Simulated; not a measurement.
# Ni2Os4, r2SCAN: a self-consistent calculation at fixed positions

Program: an electronic-structure code (development build), plane waves with its own PAW datasets. The cell is a known structure type with other elements put in, at an estimated volume. It was generated, and needn't be a real material.

## Input

Lengths are in Å, energies in eV and positions fractional. Keys for the starting density, mixing and convergence are left out.

```yaml
crystal:
  lattice:
    - [0.0, 3.403992, 3.403992]
    - [3.403992, 0.0, 3.403992]
    - [3.403992, 3.403992, 0.0]
  atoms:
    - { symbol: Ni, position: [0.0, 0.0, 0.0] }
    - { symbol: Ni, position: [0.25, 0.25, 0.25] }
    - { symbol: Os, position: [0.625, 0.625, 0.625] }
    - { symbol: Os, position: [0.125, 0.625, 0.625] }
    - { symbol: Os, position: [0.625, 0.625, 0.125] }
    - { symbol: Os, position: [0.625, 0.125, 0.625] }
kpoints:
  mp_grid: { grid: [5, 5, 5], shift: [0.0, 0.0, 0.0] }
magnetization:
  spin_polarized: false
scf:
  occupations: { method: fermi_dirac, width: 0.0326 }
  lower_state_search: "off"
hamiltonian:
  pseudopotentials: { kind: paw }
  xc: r2scan
basis:
  ecutwfc: 500
```

## Result

- Free energy: -57273.6184 eV per cell, -9545.6031 eV per atom (its zero depends on the PAW datasets)
- Energy extrapolated to zero smearing: -57273.5985 eV per cell
- Valence electrons: 100
- k-points at the start of the run: 10
- Spin: not polarised

Electrons near each atom are the smooth valence density's integral over a sphere (radii in Å: Ni 1.38, Os 1.40). The spheres may overlap, only waves up to 11 Å⁻¹ are summed, and the values aren't ionic charges.

| Atom | Electrons |
|---|---|
| Ni 1 | 17.61 |
| Ni 2 | 17.61 |
| Os 3 | 15.81 |
| Os 4 | 15.81 |
| Os 5 | 15.81 |
| Os 6 | 15.81 |

Long-wave Fourier components of the smooth valence density, as its integral over the cell times exp(-iG·r), in electrons:

| h k l | d, Å | Re | Im |
|---|---|---|---|
| 0 0 1 | 3.931 | -0.85 | 0.85 |
| 0 1 0 | 3.931 | -0.85 | 0.85 |
| 1 0 0 | 3.931 | -0.85 | 0.85 |
| 1 1 1 | 3.931 | -0.85 | -0.85 |
| 0 1 -1 | 2.407 | 24.1 | 0.00 |
| 1 0 -1 | 2.407 | 24.1 | 0.00 |
| 1 1 2 | 2.407 | 24.1 | 0.00 |
| 1 -1 0 | 2.407 | 24.1 | 0.00 |
| 1 2 1 | 2.407 | 24.1 | 0.00 |
| 2 1 1 | 2.407 | 24.1 | 0.00 |
| 0 1 2 | 2.053 | 18.3 | 18.3 |
| 0 2 1 | 2.053 | 18.3 | 18.3 |
| 1 0 2 | 2.053 | 18.3 | 18.3 |
| 1 1 -1 | 2.053 | 18.3 | -18.3 |

This state isn't known to be the ground state.
